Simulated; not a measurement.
# Zn2Cu2Ge2, HSE06: a self-consistent calculation at fixed positions

Program: an electronic-structure code (development build), plane waves with its own PAW datasets. The cell is a known structure type with other elements put in, then strained and with its atoms displaced. It was generated, and needn't be a real material.

## Input

Lengths are in Å, energies in eV and positions fractional. Keys for the starting density, mixing and convergence are left out.

```yaml
crystal:
  lattice:
    - [3.894256, -0.00587, -0.014585]
    - [-1.952212, 3.312045, -0.020243]
    - [-0.027099, -0.059074, 7.171439]
  atoms:
    - { symbol: Zn, position: [0.975713, 0.970568, 0.993564], spin: 0.0 }
    - { symbol: Zn, position: [0.999816, 0.994436, 0.49361], spin: 0.0 }
    - { symbol: Cu, position: [0.298487, 0.662399, 0.256083], spin: 1.0 }
    - { symbol: Cu, position: [0.662407, 0.319354, 0.756518], spin: 1.0 }
    - { symbol: Ge, position: [0.325725, 0.655051, 0.750698], spin: 0.0 }
    - { symbol: Ge, position: [0.639927, 0.33547, 0.241786], spin: 0.0 }
kpoints:
  mp_grid: { grid: [3, 3, 2], shift: [0, 0, 0] }
magnetization:
  spin_polarized: true
scf:
  occupations: { method: cold, width: 0.0553 }
hamiltonian:
  pseudopotentials: { kind: paw }
  xc: hse06
basis:
  ecutwfc: 420
```

## Result

The hybrid ran on the mesh above. Its free energy and density were then corrected to a 5×5×3 mesh, by adding the change that a PBE run showed between the two meshes.

- Free energy: -28476.0597 eV per cell, -4746.0100 eV per atom (its zero depends on the PAW datasets)
- Valence electrons: 90
- k-points at the start of the run: 10
- Spin: collinear, with every site's spin moment under 0.01 μB

Electrons near each atom are the smooth valence density's integral over a sphere (radii in Å: Zn 1.40, Cu 1.40, Ge 1.40). The spheres may overlap, only waves up to 11 Å⁻¹ are summed, and the values aren't ionic charges.

| Atom | Electrons |
|---|---|
| Zn 1 | 11.05 |
| Zn 2 | 11.00 |
| Cu 3 | 19.00 |
| Cu 4 | 19.01 |
| Ge 5 | 13.21 |
| Ge 6 | 13.22 |

Long-wave Fourier components of the smooth valence density, as its integral over the cell times exp(-iG·r), in electrons:

| h k l | d, Å | Re | Im |
|---|---|---|---|
| 0 0 1 | 7.170 | 0.77 | 0.02 |
| 0 0 2 | 3.585 | -34.1 | 2.97 |
| 1 -1 0 | 3.361 | -9.00 | -2.47 |
| 1 0 0 | 3.352 | -6.07 | -1.40 |
| 0 1 0 | 3.309 | -7.74 | 0.80 |
| 1 0 -1 | 3.054 | 9.88 | 4.23 |
| 1 -1 1 | 3.045 | 5.47 | -1.20 |
| 1 -1 -1 | 3.041 | -5.77 | -1.48 |
| 0 1 -1 | 3.023 | -9.77 | -1.14 |
| 1 0 1 | 3.019 | -11.0 | 1.13 |
| 0 1 1 | 2.986 | 8.98 | 0.84 |
| 1 0 -2 | 2.467 | 34.2 | 2.66 |
| 1 -1 2 | 2.454 | 36.9 | 1.24 |
| 0 1 -2 | 2.452 | 37.0 | 1.94 |

This state isn't known to be the ground state.
